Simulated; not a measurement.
# BiBe2Sb2, a composed functional: a self-consistent calculation at fixed positions

Program: an electronic-structure code (development build), plane waves with its own PAW datasets. The cell is a known structure type with other elements put in, then strained and with its atoms displaced. It was generated, and needn't be a real material.

## Input

Lengths are in Å, energies in eV and positions fractional. Keys for the starting density, mixing and convergence are left out.

```yaml
crystal:
  lattice:
    - [-2.095015, 3.352704, 4.314474]
    - [4.187707, 0.000322, -0.001376]
    - [2.09553, 3.351369, -4.313187]
  atoms:
    - { symbol: Bi, position: [0.988889, 0.013521, 0.969177] }
    - { symbol: Be, position: [0.727683, 0.218693, 0.314385] }
    - { symbol: Be, position: [0.268202, 0.772926, 0.690141] }
    - { symbol: Sb, position: [0.69319, 0.513067, 0.701021] }
    - { symbol: Sb, position: [0.293838, 0.520803, 0.279394] }
kpoints:
  mp_grid: { grid: [4, 5, 4], shift: [0.5, 0.5, 0.5] }
magnetization:
  spin_polarized: false
scf:
  occupations: { method: fermi_dirac }
  lower_state_search: "off"
hamiltonian:
  pseudopotentials: { kind: paw }
  xc: { exchange: b88, correlation: none }
basis:
  ecutwfc: 420
```

## Result

- Free energy: -25335.4400 eV per cell, -5067.0880 eV per atom (its zero depends on the PAW datasets)
- Energy extrapolated to zero smearing: -25335.3950 eV per cell
- Valence electrons: 49
- k-points at the start of the run: 40
- Spin: not polarised

Electrons near each atom are the smooth valence density's integral over a sphere (radii in Å: Bi 1.40, Be 1.31, Sb 1.40). The spheres may overlap, only waves up to 11 Å⁻¹ are summed, and the values aren't ionic charges.

| Atom | Electrons |
|---|---|
| Bi 1 | 12.93 |
| Be 2 | 1.24 |
| Be 3 | 1.25 |
| Sb 4 | 13.19 |
| Sb 5 | 13.13 |

Long-wave Fourier components of the smooth valence density, as its integral over the cell times exp(-iG·r), in electrons:

| h k l | d, Å | Re | Im |
|---|---|---|---|
| 1 0 0 | 5.294 | 3.84 | 0.49 |
| 0 0 1 | 5.293 | 4.67 | 1.91 |
| 1 0 -1 | 4.313 | 31.2 | -1.82 |
| 1 -1 -1 | 3.768 | -10.5 | -2.16 |
| 0 1 0 | 3.766 | -10.8 | 1.40 |
| 0 1 1 | 3.552 | 13.2 | 0.73 |
| 1 -1 0 | 3.551 | 13.5 | 2.30 |
| 1 0 1 | 3.352 | -6.64 | 0.61 |
| 2 -1 -1 | 2.743 | 13.4 | 0.95 |
| 1 -1 -2 | 2.742 | 10.6 | -1.53 |
| 1 1 0 | 2.741 | 13.1 | -0.44 |
| 0 1 -1 | 2.741 | 10.9 | -2.51 |
| 2 0 0 | 2.647 | -6.55 | -0.11 |
| 0 0 2 | 2.646 | -7.96 | 0.88 |

This state isn't known to be the ground state.
